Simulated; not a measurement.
# Ni2S2Tl, r2SCAN: a self-consistent calculation at fixed positions

Program: an electronic-structure code (development build), plane waves with its own PAW datasets. The cell is strained, with displaced atoms. It was generated, and needn't be a real material.

## Input

Lengths are in Å, energies in eV and positions fractional. Keys for the starting density, mixing and convergence are left out.

```yaml
crystal:
  lattice:
    - [-0.01506, 3.723519, 0.012342]
    - [3.684751, -0.01506, -0.038217]
    - [1.899196, 1.833449, -6.13368]
  atoms:
    - { symbol: Ni, position: [0.752784, 0.239609, 0.523821] }
    - { symbol: Ni, position: [0.282043, 0.738071, 0.492594] }
    - { symbol: S, position: [0.374847, 0.339718, 0.285344] }
    - { symbol: S, position: [0.593019, 0.672219, 0.69015] }
    - { symbol: Tl, position: [0.01222, 0.001456, 0.014696] }
kpoints:
  mp_grid: { grid: [5, 5, 3], shift: [0.0, 0.0, 0.0] }
magnetization:
  spin_polarized: false
scf:
  occupations: { method: fermi_dirac, width: 0.0764 }
  lower_state_search: "off"
hamiltonian:
  pseudopotentials: { kind: paw }
  xc: r2scan
basis:
  ecutwfc: 500
```

## Result

- Free energy: -24962.0310 eV per cell, -4992.4062 eV per atom (its zero depends on the PAW datasets)
- Energy extrapolated to zero smearing: -24961.9898 eV per cell
- Valence electrons: 61
- k-points at the start of the run: 38
- Spin: not polarised

Electrons near each atom are the smooth valence density's integral over a sphere (radii in Å: Ni 1.38, S 1.32, Tl 1.40). The spheres may overlap, only waves up to 11 Å⁻¹ are summed, and the values aren't ionic charges.

| Atom | Electrons |
|---|---|
| Ni 1 | 18.19 |
| Ni 2 | 18.37 |
| S 3 | 5.51 |
| S 4 | 5.95 |
| Tl 5 | 11.19 |

Long-wave Fourier components of the smooth valence density, as its integral over the cell times exp(-iG·r), in electrons:

| h k l | d, Å | Re | Im |
|---|---|---|---|
| 0 0 1 | 6.120 | -25.2 | 0.50 |
| 1 0 0 | 3.569 | 0.24 | -0.84 |
| 1 0 1 | 3.556 | 5.37 | -1.76 |
| 0 1 1 | 3.548 | 6.52 | -0.93 |
| 0 1 0 | 3.508 | 4.58 | 0.03 |
| 0 0 2 | 3.060 | 29.4 | -4.80 |
| 0 1 2 | 2.763 | 4.97 | -0.56 |
| 1 0 -1 | 2.759 | 15.0 | -0.10 |
| 1 0 2 | 2.741 | 12.9 | -1.08 |
| 0 1 -1 | 2.706 | 7.85 | -0.27 |
| 1 -1 0 | 2.629 | -15.2 | 4.69 |
| 1 1 1 | 2.608 | -15.6 | 1.84 |
| 1 -1 -1 | 2.433 | 29.2 | -2.93 |
| 1 1 2 | 2.408 | 27.5 | -5.14 |

This state isn't known to be the ground state.
